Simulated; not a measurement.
# NH3, PBEsol: a self-consistent calculation at fixed positions

Program: an electronic-structure code (development build), plane waves with its own PAW datasets. The system is an isolated atom, molecule or cluster in a periodic box.

## Input

Lengths are in Å, energies in eV and positions fractional. Keys for the starting density, mixing and convergence are left out.

```yaml
crystal:
  lattice:
    - [10.716505, 0.0, 0.0]
    - [0.0, 10.11898, 0.0]
    - [0.0, 0.0, 10.678165]
  atoms:
    - { symbol: "N", position: [0.464952581, 0.454726694, 0.52797801] }
    - { symbol: H, position: [0.45987062, 0.476092257, 0.430913956] }
    - { symbol: H, position: [0.570627709, 0.466169421, 0.539297506] }
    - { symbol: H, position: [0.429372291, 0.545273306, 0.569086044] }
kpoints:
  mp_grid: { grid: [1, 1, 1], shift: [0.0, 0.0, 0.0] }
magnetization:
  spin_polarized: false
scf:
  occupations: { method: fermi_dirac }
  lower_state_search: "off"
hamiltonian:
  pseudopotentials: { kind: paw }
  xc: pbesol
basis:
  ecutwfc: 420
```

## Result

- Free energy: -426.1906 eV per cell, -106.5477 eV per atom (its zero depends on the PAW datasets)
- Energy extrapolated to zero smearing: -426.1906 eV per cell
- Valence electrons: 8
- k-points at the start of the run: 1
- Spin: not polarised

Electrons near each atom are the smooth valence density's integral over a sphere (radii in Å: N 1.02, H 0.66). The spheres may overlap, only waves up to 11 Å⁻¹ are summed, and the values aren't ionic charges.

| Atom | Electrons |
|---|---|
| N 1 | 5.19 |
| H 2 | 0.89 |
| H 3 | 0.76 |
| H 4 | 0.85 |

Long-wave Fourier components of the smooth valence density, as its integral over the cell times exp(-iG·r), in electrons:

| h k l | d, Å | Re | Im |
|---|---|---|---|
| 1 0 0 | 10.716 | -7.41 | -1.37 |
| 0 0 1 | 10.678 | -7.46 | 1.14 |
| 0 1 0 | 10.119 | -7.37 | -1.58 |
| 1 0 1 | 7.564 | 7.10 | 0.23 |
| 1 0 -1 | 7.564 | 6.73 | 2.31 |
| 1 1 0 | 7.357 | 6.60 | 2.73 |
| 1 -1 0 | 7.357 | 7.05 | -0.23 |
| 0 1 1 | 7.345 | 7.06 | 0.47 |
| 0 1 -1 | 7.345 | 6.68 | 2.53 |
| 1 1 1 | 6.059 | -6.50 | -1.62 |
| 1 1 -1 | 6.059 | -5.82 | -3.50 |
| 1 -1 1 | 6.059 | -6.58 | 1.20 |
| 1 -1 -1 | 6.059 | -6.60 | -0.70 |
| 2 0 0 | 5.358 | 5.86 | 2.38 |

This state isn't known to be the ground state.
